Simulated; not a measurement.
# V2O8Eu2, PBE: a self-consistent calculation at fixed positions

Program: an electronic-structure code (development build), plane waves with its own PAW datasets. The cell matches entry 1527825 of the Crystallography Open Database, at 1.000 times its volume per atom.

## Input

Lengths are in Å, energies in eV and positions fractional. Keys for the starting density, mixing and convergence are left out.

```yaml
crystal:
  lattice:
    - [-3.5996, 3.5996, 3.174647]
    - [3.5996, -3.5996, 3.174647]
    - [3.5996, 3.5996, -3.174647]
  atoms:
    - { symbol: V, position: [0.5, 0.5, 0.0] }
    - { symbol: V, position: [0.25, 0.75, 0.5] }
    - { symbol: O, position: [0.54, 0.35, 0.19] }
    - { symbol: O, position: [0.1, 0.41, 0.31] }
    - { symbol: O, position: [0.16, 0.35, 0.81] }
    - { symbol: O, position: [0.1, 0.79, 0.69] }
    - { symbol: O, position: [0.21, 0.9, 0.31] }
    - { symbol: O, position: [0.65, 0.46, 0.81] }
    - { symbol: O, position: [0.59, 0.9, 0.69] }
    - { symbol: O, position: [0.65, 0.84, 0.19] }
    - { symbol: Eu, position: [0.0, 0.0, 0.0] }
    - { symbol: Eu, position: [0.75, 0.25, 0.5] }
kpoints:
  mp_grid: { grid: [4, 4, 4], shift: [0.0, 0.0, 0.0] }
magnetization:
  spin_polarized: false
scf:
  occupations: { method: fermi_dirac }
  lower_state_search: "off"
hamiltonian:
  pseudopotentials: { kind: paw }
  xc: pbe
basis:
  ecutwfc: 420
```

## Result

- Free energy: -27897.9977 eV per cell, -2324.8331 eV per atom (its zero depends on the PAW datasets)
- Energy extrapolated to zero smearing: -27897.1422 eV per cell
- Valence electrons: 108
- k-points at the start of the run: 13
- Spin: not polarised

Electrons near each atom are the smooth valence density's integral over a sphere (radii in Å: V 1.40, O 0.95, Eu 1.40). The spheres may overlap, only waves up to 11 Å⁻¹ are summed, and the values aren't ionic charges.

| Atom | Electrons |
|---|---|
| V 1 | 15.53 |
| V 2 | 15.53 |
| O 3 | 5.76 |
| O 4 | 5.76 |
| O 5 | 5.76 |
| O 6 | 5.76 |
| O 7 | 5.76 |
| O 8 | 5.76 |
| O 9 | 5.76 |
| O 10 | 5.76 |
| Eu 11 | 14.69 |
| Eu 12 | 14.69 |

Long-wave Fourier components of the smooth valence density, as its integral over the cell times exp(-iG·r), in electrons:

| h k l | d, Å | Re | Im |
|---|---|---|---|
| 0 1 0 | 4.762 | -0.68 | 0.68 |
| 0 1 -1 | 4.762 | -0.68 | -0.68 |
| 1 0 0 | 4.762 | -0.68 | -0.68 |
| 1 0 -1 | 4.762 | -0.68 | 0.68 |
| 1 -1 -1 | 3.600 | 45.6 | 0.00 |
| 1 -1 1 | 3.600 | 45.6 | 0.00 |
| 2 -1 0 | 2.872 | -4.64 | 4.64 |
| 2 -1 -1 | 2.872 | -4.64 | -4.64 |
| 0 1 1 | 2.872 | -4.64 | -4.64 |
| 0 1 -2 | 2.872 | -4.64 | 4.64 |
| 1 0 1 | 2.872 | -4.64 | 4.64 |
| 1 0 -2 | 2.872 | -4.64 | -4.64 |
| 1 -2 0 | 2.872 | -4.64 | 4.64 |
| 1 -2 1 | 2.872 | -4.64 | -4.64 |

This state isn't known to be the ground state.
